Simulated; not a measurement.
# P2Pd2Y, r2SCAN: a self-consistent calculation at fixed positions

Program: an electronic-structure code (development build), plane waves with its own PAW datasets. The cell is a known structure type with other elements put in, then strained and with its atoms displaced. It was generated, and needn't be a real material.

## Input

Lengths are in Å, energies in eV and positions fractional. Keys for the starting density, mixing and convergence are left out.

```yaml
crystal:
  lattice:
    - [-0.007811, 4.20686, 0.000903]
    - [4.21045, -0.007811, -0.006403]
    - [2.108656, 2.09849, -4.818783]
  atoms:
    - { symbol: P, position: [0.394293, 0.355901, 0.252803] }
    - { symbol: P, position: [0.630761, 0.627772, 0.764336] }
    - { symbol: Pd, position: [0.737926, 0.270022, 0.511488] }
    - { symbol: Pd, position: [0.250884, 0.748552, 0.52376] }
    - { symbol: "Y", position: [0.057257, 0.022829, 0.976059] }
kpoints:
  mp_grid: { grid: [5, 5, 4], shift: [0.0, 0.0, 0.0] }
magnetization:
  spin_polarized: false
scf:
  occupations: { method: gaussian, width: 0.0881 }
  lower_state_search: "off"
hamiltonian:
  pseudopotentials: { kind: paw }
  xc: r2scan
basis:
  ecutwfc: 500
```

## Result

- Free energy: -19354.2784 eV per cell, -3870.8557 eV per atom (its zero depends on the PAW datasets)
- Energy extrapolated to zero smearing: -19354.2758 eV per cell
- Valence electrons: 57
- k-points at the start of the run: 51
- Spin: not polarised

Electrons near each atom are the smooth valence density's integral over a sphere (radii in Å: P 1.39, Pd 1.40, Y 1.40). The spheres may overlap, only waves up to 11 Å⁻¹ are summed, and the values aren't ionic charges.

| Atom | Electrons |
|---|---|
| P 1 | 4.83 |
| P 2 | 4.93 |
| Pd 3 | 17.63 |
| Pd 4 | 17.64 |
| Y 5 | 8.78 |

Long-wave Fourier components of the smooth valence density, as its integral over the cell times exp(-iG·r), in electrons:

| h k l | d, Å | Re | Im |
|---|---|---|---|
| 0 0 1 | 4.816 | -21.9 | 4.51 |
| 0 1 1 | 3.862 | 3.24 | -0.06 |
| 1 0 0 | 3.856 | 1.14 | -2.12 |
| 1 0 1 | 3.855 | 4.93 | -1.06 |
| 0 1 0 | 3.854 | 1.19 | -1.04 |
| 1 -1 0 | 2.982 | -14.6 | -3.77 |
| 1 1 1 | 2.970 | -14.8 | 1.04 |
| 0 1 2 | 2.557 | 5.70 | 0.53 |
| 1 0 -1 | 2.553 | 5.16 | -2.09 |
| 1 0 2 | 2.552 | 3.38 | -0.06 |
| 0 1 -1 | 2.549 | 7.78 | -0.97 |
| 1 -1 -1 | 2.538 | 23.8 | 2.57 |
| 1 -1 1 | 2.532 | 23.8 | -0.57 |
| 1 1 2 | 2.530 | 23.7 | -5.72 |

This state isn't known to be the ground state.
